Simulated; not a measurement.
# W2B2Tl, r2SCAN with spin-orbit coupling: a self-consistent calculation at fixed positions

Program: an electronic-structure code (development build), plane waves with its own PAW datasets. The cell is a known structure type with other elements put in, then strained and with its atoms displaced. It was generated, and needn't be a real material.

## Input

Lengths are in Å, energies in eV and positions fractional. Keys for the starting density, mixing and convergence are left out.

```yaml
crystal:
  lattice:
    - [0.026769, 3.281845, -0.003266]
    - [3.272769, 0.026769, -0.0214]
    - [1.695343, 1.661262, -7.011268]
  atoms:
    - { symbol: W, position: [0.421694, 0.361048, 0.262022], spin: 1, spin_axis: [0.22903, 0.22443, -0.94719] }
    - { symbol: W, position: [0.648645, 0.646976, 0.752485], spin: 1, spin_axis: [0.22903, 0.22443, -0.94719] }
    - { symbol: B, position: [0.739901, 0.235791, 0.50072] }
    - { symbol: B, position: [0.192822, 0.7318, 0.531206] }
    - { symbol: Tl, position: [0.020555, 0.987785, 0.00628] }
kpoints:
  mp_grid: { grid: [6, 6, 3], shift: [0.5, 0.5, 0.0] }
magnetization:
  noncollinear: true
  spin_orbit: true
scf:
  occupations: { method: fermi_dirac }
hamiltonian:
  pseudopotentials: { kind: paw_fr }
  xc: r2scan
basis:
  ecutwfc: 500
```

## Result

- Free energy: -32480.5737 eV per cell, -6496.1147 eV per atom (its zero depends on the PAW datasets)
- Energy extrapolated to zero smearing: -32480.5219 eV per cell
- Valence electrons: 47
- k-points at the start of the run: 108
- Spin: spinor wavefunctions, with every site's spin moment under 0.01 μB

Electrons near each atom are the smooth valence density's integral over a sphere (radii in Å: W 1.40, B 1.15, Tl 1.40). The spheres may overlap, only waves up to 11 Å⁻¹ are summed, and the values aren't ionic charges.

| Atom | Electrons |
|---|---|
| W 1 | 12.28 |
| W 2 | 12.44 |
| B 3 | 2.75 |
| B 4 | 2.77 |
| Tl 5 | 11.66 |

Long-wave Fourier components of the smooth valence density, as its integral over the cell times exp(-iG·r), in electrons:

| h k l | d, Å | Re | Im |
|---|---|---|---|
| 0 0 1 | 6.998 | 5.43 | 0.11 |
| 0 0 2 | 3.499 | -5.77 | 0.24 |
| 1 0 1 | 3.196 | -2.36 | 1.34 |
| 0 1 1 | 3.196 | -4.78 | 1.13 |
| 1 0 0 | 3.194 | -3.73 | 1.78 |
| 0 1 0 | 3.177 | -2.35 | 0.83 |
| 0 1 2 | 2.696 | 15.0 | -1.06 |
| 1 0 2 | 2.686 | 15.5 | -4.40 |
| 1 0 -1 | 2.682 | 14.0 | -2.27 |
| 0 1 -1 | 2.663 | 16.3 | 0.94 |
| 1 1 1 | 2.336 | 13.3 | -3.89 |
| 0 0 3 | 2.333 | 4.71 | -0.32 |
| 1 -1 0 | 2.298 | 12.9 | -3.16 |
| 1 1 2 | 2.223 | 5.68 | -0.29 |

This state isn't known to be the ground state.
